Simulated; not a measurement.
# Os2Si2La, a composed functional: a self-consistent calculation at fixed positions

Program: an electronic-structure code (development build), plane waves with its own PAW datasets. The cell is strained, with displaced atoms. It was generated, and needn't be a real material.

## Input

Lengths are in Å, energies in eV and positions fractional. Keys for the starting density, mixing and convergence are left out.

```yaml
crystal:
  lattice:
    - [-0.083897, 4.26611, 0.008795]
    - [4.455722, -0.083897, -0.050026]
    - [2.245837, 2.080572, -5.129047]
  atoms:
    - { symbol: Os, position: [0.740974, 0.273627, 0.474227] }
    - { symbol: Os, position: [0.245103, 0.750604, 0.508752] }
    - { symbol: Si, position: [0.379009, 0.365186, 0.26785] }
    - { symbol: Si, position: [0.615306, 0.617028, 0.746734] }
    - { symbol: La, position: [0.971445, 0.010815, 0.018053] }
kpoints:
  mp_grid: { grid: [3, 3, 2], shift: [0, 0, 0] }
magnetization:
  spin_polarized: false
scf:
  occupations: { method: gaussian, width: 0.0196 }
hamiltonian:
  pseudopotentials: { kind: paw }
  xc: { exchange: pbe, correlation: pbe, exx: { coeff: 0.264 } }
basis:
  ecutwfc: 420
```

## Result

The hybrid ran on the mesh above. Its free energy and density were then corrected to a 5×5×4 mesh, by adding the change that a PBE run showed between the two meshes.

- Free energy: -30295.7630 eV per cell, -6059.1526 eV per atom (its zero depends on the PAW datasets)
- Valence electrons: 51
- k-points at the start of the run: 10
- Spin: not polarised

Electrons near each atom are the smooth valence density's integral over a sphere (radii in Å: Os 1.40, Si 1.40, La 1.40). The spheres may overlap, only waves up to 11 Å⁻¹ are summed, and the values aren't ionic charges.

| Atom | Electrons |
|---|---|
| Os 1 | 14.94 |
| Os 2 | 14.89 |
| Si 3 | 3.88 |
| Si 4 | 3.60 |
| La 5 | 8.13 |

Long-wave Fourier components of the smooth valence density, as its integral over the cell times exp(-iG·r), in electrons:

| h k l | d, Å | Re | Im |
|---|---|---|---|
| 0 0 1 | 5.107 | -19.0 | -2.25 |
| 0 1 1 | 4.116 | 2.42 | -1.11 |
| 0 1 0 | 4.048 | 1.48 | -0.45 |
| 1 0 0 | 3.940 | 2.65 | 0.99 |
| 1 0 1 | 3.930 | 6.25 | 0.73 |
| 1 -1 0 | 3.140 | -12.3 | -1.37 |
| 1 1 1 | 3.022 | -12.2 | -0.33 |
| 0 1 2 | 2.735 | 6.80 | -0.93 |
| 1 -1 -1 | 2.698 | 19.0 | 2.21 |
| 0 1 -1 | 2.675 | 7.11 | -0.14 |
| 1 0 -1 | 2.665 | 2.52 | 0.97 |
| 1 0 2 | 2.656 | 0.65 | -0.80 |
| 1 -1 1 | 2.653 | 18.1 | 3.14 |
| 1 1 2 | 2.616 | 17.9 | 0.83 |

This state isn't known to be the ground state.
